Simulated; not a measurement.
# AgAlS2, r2SCAN: a self-consistent calculation at fixed positions

Program: an electronic-structure code (development build), plane waves with its own PAW datasets. The cell matches entry 7209296 of the Crystallography Open Database, at 0.987 times its volume per atom.

## Input

Lengths are in Å, energies in eV and positions fractional. Keys for the starting density, mixing and convergence are left out.

```yaml
crystal:
  lattice:
    - [3.485023, 0.0, 0.0]
    - [-1.742512, 3.01812, 0.0]
    - [0.0, 0.0, 6.810731]
  atoms:
    - { symbol: Ag, position: [0.3333, 0.6667, 0.545] }
    - { symbol: Al, position: [0.0, 0.0, 0.0] }
    - { symbol: S, position: [0.3333, 0.6667, 0.186] }
    - { symbol: S, position: [0.6667, 0.3333, 0.814] }
kpoints:
  mp_grid: { grid: [6, 6, 3], shift: [0.0, 0.0, 0.5] }
magnetization:
  spin_polarized: false
scf:
  occupations: { method: fermi_dirac }
  lower_state_search: "off"
hamiltonian:
  pseudopotentials: { kind: paw }
  xc: r2scan
basis:
  ecutwfc: 500
```

## Result

- Free energy: -9959.2564 eV per cell, -2489.8141 eV per atom (its zero depends on the PAW datasets)
- Energy extrapolated to zero smearing: -9959.2564 eV per cell
- Valence electrons: 34
- k-points at the start of the run: 34
- Spin: not polarised

Electrons near each atom are the smooth valence density's integral over a sphere (radii in Å: Ag 1.40, Al 1.40, S 1.32). The spheres may overlap, only waves up to 11 Å⁻¹ are summed, and the values aren't ionic charges.

| Atom | Electrons |
|---|---|
| Ag 1 | 17.98 |
| Al 2 | 2.46 |
| S 3 | 5.56 |
| S 4 | 5.58 |

Long-wave Fourier components of the smooth valence density, as the integral over the cell of the density times exp(-iG·r), in electrons:

| h k l | d, Å | Re | Im |
|---|---|---|---|
| 0 0 1 | 6.811 | -10.5 | 4.79 |
| 0 0 2 | 3.405 | 7.87 | -7.37 |
| 1 0 0 | 3.018 | -8.57 | -11.0 |
| 0 1 0 | 3.018 | -8.57 | 11.0 |
| 1 -1 0 | 3.018 | -8.59 | 11.0 |
| 0 1 1 | 2.759 | 5.85 | -11.5 |
| 0 1 -1 | 2.759 | 4.31 | -8.21 |
| 1 0 1 | 2.759 | 4.31 | 8.21 |
| 1 0 -1 | 2.759 | 5.85 | 11.5 |
| 1 -1 1 | 2.759 | 5.85 | -11.5 |
| 1 -1 -1 | 2.759 | 4.32 | -8.20 |
| 0 0 3 | 2.270 | -9.16 | 7.37 |
| 0 1 2 | 2.259 | 2.99 | 9.82 |
| 0 1 -2 | 2.259 | -9.57 | 4.57 |

This state isn't known to be the ground state.
